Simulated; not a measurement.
# SmP, PBE: a self-consistent calculation at fixed positions

Program: an electronic-structure code (development build), plane waves with its own PAW datasets. The cell matches entry 9008718 of the Crystallography Open Database, at 0.994 times its volume per atom.

## Input

Lengths are in Å, energies in eV and positions fractional. Keys for the starting density, mixing and convergence are left out.

```yaml
crystal:
  lattice:
    - [0.0, 2.873786, 2.873786]
    - [2.873786, 0.0, 2.873786]
    - [2.873786, 2.873786, 0.0]
  atoms:
    - { symbol: Sm, position: [0.0, 0.0, 0.0] }
    - { symbol: P, position: [0.5, 0.5, 0.5] }
kpoints:
  mp_grid: { grid: [5, 5, 5], shift: [0.0, 0.0, 0.0] }
magnetization:
  spin_polarized: false
scf:
  occupations: { method: fermi_dirac }
  lower_state_search: "off"
hamiltonian:
  pseudopotentials: { kind: paw }
  xc: pbe
basis:
  ecutwfc: 420
```

## Result

- Free energy: -8998.7068 eV per cell, -4499.3534 eV per atom (its zero depends on the PAW datasets)
- Energy extrapolated to zero smearing: -8998.3148 eV per cell
- Valence electrons: 21
- k-points at the start of the run: 10
- Spin: not polarised

Electrons near each atom are the smooth valence density's integral over a sphere (radii in Å: Sm 1.40, P 1.39). The spheres may overlap, only waves up to 11 Å⁻¹ are summed, and the values aren't ionic charges.

| Atom | Electrons |
|---|---|
| Sm 1 | 13.69 |
| P 2 | 4.57 |

Long-wave Fourier components of the smooth valence density, as its integral over the cell times exp(-iG·r), in electrons:

| h k l | d, Å | Re | Im |
|---|---|---|---|
| 1 1 1 | 3.318 | 7.22 | 0.00 |
| 0 0 1 | 3.318 | 7.22 | 0.00 |
| 0 1 0 | 3.318 | 7.22 | 0.00 |
| 1 0 0 | 3.318 | 7.22 | 0.00 |
| 0 1 1 | 2.874 | 9.90 | 0.00 |
| 1 0 1 | 2.874 | 9.90 | 0.00 |
| 1 1 0 | 2.874 | 9.90 | 0.00 |
| 0 1 -1 | 2.032 | 5.54 | 0.00 |
| 1 0 -1 | 2.032 | 5.54 | 0.00 |
| 1 1 2 | 2.032 | 5.54 | 0.00 |
| 1 2 1 | 2.032 | 5.54 | 0.00 |
| 1 -1 0 | 2.032 | 5.54 | 0.00 |
| 2 1 1 | 2.032 | 5.54 | 0.00 |
| 0 1 2 | 1.733 | 3.86 | 0.00 |

This state isn't known to be the ground state.
